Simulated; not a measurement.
# Ru4La2, HSE06: a self-consistent calculation at fixed positions

Program: an electronic-structure code (development build), plane waves with its own PAW datasets. The cell is a known structure type with other elements put in, then strained and with its atoms displaced. It was generated, and needn't be a real material.

## Input

Lengths are in Å, energies in eV and positions fractional. Keys for the starting density, mixing and convergence are left out.

```yaml
crystal:
  lattice:
    - [0.032671, 3.843294, 3.741068]
    - [3.771296, 0.074078, 3.699661]
    - [3.837321, 3.867911, 0.008054]
  atoms:
    - { symbol: Ru, position: [0.613497, 0.61954, 0.635139] }
    - { symbol: Ru, position: [0.125685, 0.631325, 0.622403] }
    - { symbol: Ru, position: [0.628866, 0.618166, 0.127723] }
    - { symbol: Ru, position: [0.637752, 0.129231, 0.618064] }
    - { symbol: La, position: [0.009583, 0.995348, 0.988854] }
    - { symbol: La, position: [0.247898, 0.242447, 0.255993] }
kpoints:
  mp_grid: { grid: [3, 3, 3], shift: [0, 0, 0] }
magnetization:
  spin_polarized: false
scf:
  occupations: { method: fermi_dirac, width: 0.0971 }
hamiltonian:
  pseudopotentials: { kind: paw }
  xc: hse06
basis:
  ecutwfc: 420
```

## Result

The hybrid ran on the mesh above. Its free energy and density were then corrected to a 4×4×4 mesh, by adding the change that a PBE run showed between the two meshes.

- Free energy: -36030.7304 eV per cell, -6005.1217 eV per atom (its zero depends on the PAW datasets)
- Valence electrons: 86
- k-points at the start of the run: 14
- Spin: not polarised

Electrons near each atom are the smooth valence density's integral over a sphere (radii in Å: Ru 1.40, La 1.40). The spheres may overlap, only waves up to 11 Å⁻¹ are summed, and the values aren't ionic charges.

| Atom | Electrons |
|---|---|
| Ru 1 | 15.35 |
| Ru 2 | 15.36 |
| Ru 3 | 15.34 |
| Ru 4 | 15.37 |
| La 5 | 8.41 |
| La 6 | 8.42 |

Long-wave Fourier components of the smooth valence density, as its integral over the cell times exp(-iG·r), in electrons:

| h k l | d, Å | Re | Im |
|---|---|---|---|
| 1 1 1 | 4.400 | -12.4 | -9.64 |
| 0 0 1 | 4.388 | -11.4 | 11.4 |
| 1 0 0 | 4.352 | -10.7 | 10.9 |
| 0 1 0 | 4.288 | -11.3 | 10.7 |
| 1 0 1 | 3.817 | 0.02 | 0.20 |
| 0 1 1 | 3.787 | -1.14 | 0.50 |
| 1 1 0 | 3.716 | 3.17 | -0.55 |
| 1 1 2 | 2.724 | 6.45 | 0.35 |
| 2 1 1 | 2.681 | 6.20 | -2.11 |
| 1 0 -1 | 2.664 | 5.98 | 0.09 |
| 1 -1 0 | 2.654 | 6.07 | -0.49 |
| 0 1 -1 | 2.645 | 6.04 | 0.58 |
| 1 2 1 | 2.640 | 6.05 | 0.33 |
| 2 1 2 | 2.318 | 13.0 | -11.9 |

This state isn't known to be the ground state.
